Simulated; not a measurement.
# Sm2S2, PBE +U: a self-consistent calculation at fixed positions

Program: an electronic-structure code (development build), plane waves with its own PAW datasets. The cell is a known structure type with other elements put in, at an estimated volume. It was generated, and needn't be a real material.

## Input

Lengths are in Å, energies in eV and positions fractional. Keys for the starting density, mixing and convergence are left out.

```yaml
crystal:
  lattice:
    - [3.00142854, 6.00285709, 3.00142854]
    - [3.00142854, 0.0, 3.00142854]
    - [-3.00142854, 0.0, 3.00142854]
  atoms:
    - { symbol: Sm, position: [0.0, 0.0, 0.0], spin: 5.0 }
    - { symbol: Sm, position: [0.5, 0.0, 0.5], spin: 5.0 }
    - { symbol: S, position: [0.0, 0.5, 0.5] }
    - { symbol: S, position: [0.5, 0.5, 0.0] }
kpoints:
  mp_grid: { grid: [3, 5, 4], shift: [0.0, 0.0, 0.5] }
magnetization:
  spin_polarized: true
scf:
  occupations: { method: fermi_dirac }
hamiltonian:
  pseudopotentials: { kind: paw }
  xc: pbe
  hubbard: { projectors: atomic, sites: [{ species: Sm, l: f, u_eff: 4.32 }] }
basis:
  ecutwfc: 420
```

## Result

- Free energy: -18300.8437 eV per cell, -4575.2109 eV per atom (its zero depends on the PAW datasets)
- Energy extrapolated to zero smearing: -18300.8328 eV per cell
- Valence electrons: 44
- k-points at the start of the run: 30 (the crystal's symmetry wasn't imposed)
- Spin: collinear
- Total spin moment of the cell: about 12.0 μB

Electrons near each atom are the smooth valence density's integral over a sphere (radii in Å: Sm 1.40, S 1.32). The spheres may overlap, only waves up to 11 Å⁻¹ are summed, and the values aren't ionic charges. The spin moments are the program's own, from other spheres that don't overlap.

| Atom | Electrons | Spin moment, μB |
|---|---|---|
| Sm 1 | 13.78 | 5.83 |
| Sm 2 | 13.78 | 5.83 |
| S 3 | 5.36 | -0.06 |
| S 4 | 5.36 | -0.06 |

Long-wave Fourier components of the smooth valence density, as its integral over the cell times exp(-iG·r), in electrons:

| h k l | d, Å | Re | Im |
|---|---|---|---|
| 0 1 0 | 3.466 | 13.3 | 0.00 |
| 1 0 1 | 3.466 | 13.3 | 0.00 |
| 1 0 -1 | 3.466 | 13.3 | 0.00 |
| 2 1 0 | 3.466 | 13.3 | 0.00 |
| 2 0 0 | 3.001 | 23.2 | 0.00 |
| 1 1 1 | 3.001 | 23.2 | 0.00 |
| 1 1 -1 | 3.001 | 23.2 | 0.00 |
| 1 -1 1 | 2.122 | 13.7 | 0.00 |
| 1 -1 -1 | 2.122 | 13.7 | 0.00 |
| 3 1 1 | 2.122 | 13.7 | 0.00 |
| 3 1 -1 | 2.122 | 13.7 | 0.00 |
| 0 0 2 | 2.122 | 13.6 | 0.00 |
| 2 2 0 | 2.122 | 13.7 | 0.00 |
| 1 2 0 | 2.001 | -0.05 | 0.00 |

This state isn't known to be the ground state. An open f shell has many self-consistent states, and a run often ends in a higher one.
